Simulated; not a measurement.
# GeRb2Cl6, HSE06: a self-consistent calculation at fixed positions

Program: an electronic-structure code (development build), plane waves with its own PAW datasets. The cell is a crystal's, with a point defect. It was generated, and needn't be a real material. It carries a charge of +1 e.

## Input

Lengths are in Å, energies in eV and positions fractional. Keys for the starting density, mixing and convergence are left out.

```yaml
crystal:
  lattice:
    - [0.016407, 5.068489, 4.801737]
    - [4.905792, -0.071399, 4.889544]
    - [4.665203, 4.915707, 0.16919]
  atoms:
    - { symbol: Ge, position: [0.986894, 0.989635, 0.005685] }
    - { symbol: Rb, position: [0.261727, 0.271992, 0.200449] }
    - { symbol: Rb, position: [0.749837, 0.762068, 0.748115] }
    - { symbol: Cl, position: [0.7667, 0.242222, 0.216437] }
    - { symbol: Cl, position: [0.206875, 0.727496, 0.226981] }
    - { symbol: Cl, position: [0.210239, 0.7632, 0.782644] }
    - { symbol: Cl, position: [0.766208, 0.221453, 0.74203] }
    - { symbol: Cl, position: [0.226053, 0.302544, 0.729548] }
    - { symbol: Cl, position: [0.766536, 0.785643, 0.219244] }
kpoints:
  mp_grid: { grid: [2, 2, 2], shift: [0, 0, 0] }
magnetization:
  spin_polarized: false
scf:
  occupations: { method: fermi_dirac, width: 0.0161 }
hamiltonian:
  pseudopotentials: { kind: paw }
  xc: hse06
total_charge: 1
basis:
  ecutwfc: 420
```

## Result

The hybrid ran on the mesh above. Its free energy and density were then corrected to a 3×3×4 mesh, by adding the change that a PBE run showed between the two meshes.

- Free energy: -17329.6863 eV per cell, -1925.5207 eV per atom (its zero depends on the PAW datasets)
- Valence electrons: 73
- k-points at the start of the run: 8
- Spin: not polarised

Electrons near each atom are the smooth valence density's integral over a sphere (radii in Å: Ge 1.40, Rb 1.40, Cl 1.28). The spheres may overlap, only waves up to 11 Å⁻¹ are summed, and the values aren't ionic charges.

| Atom | Electrons |
|---|---|
| Ge 1 | 13.53 |
| Rb 2 | 7.46 |
| Rb 3 | 7.44 |
| Cl 4 | 6.15 |
| Cl 5 | 6.24 |
| Cl 6 | 6.24 |
| Cl 7 | 6.17 |
| Cl 8 | 6.05 |
| Cl 9 | 6.38 |

Long-wave Fourier components of the smooth valence density, as the integral over the cell of the density times exp(-iG·r), in electrons:

| h k l | d, Å | Re | Im |
|---|---|---|---|
| 0 1 0 | 5.756 | 12.1 | 1.03 |
| 1 1 1 | 5.649 | 14.8 | 2.27 |
| 1 0 0 | 5.607 | 17.2 | 1.39 |
| 0 0 1 | 5.383 | 17.2 | 0.08 |
| 1 0 1 | 5.023 | 9.81 | -0.20 |
| 0 1 1 | 4.768 | 9.65 | 1.28 |
| 1 1 0 | 4.755 | 9.33 | 9.33 |
| 1 -1 0 | 3.541 | 11.7 | 3.25 |
| 2 1 1 | 3.486 | 12.8 | 0.30 |
| 1 2 1 | 3.463 | 11.0 | 7.58 |
| 0 1 -1 | 3.422 | 11.6 | 1.35 |
| 1 1 2 | 3.381 | 12.5 | -0.84 |
| 1 0 -1 | 3.279 | 11.7 | -0.11 |
| 1 -1 1 | 3.039 | 8.32 | -0.43 |

This state isn't known to be the ground state.
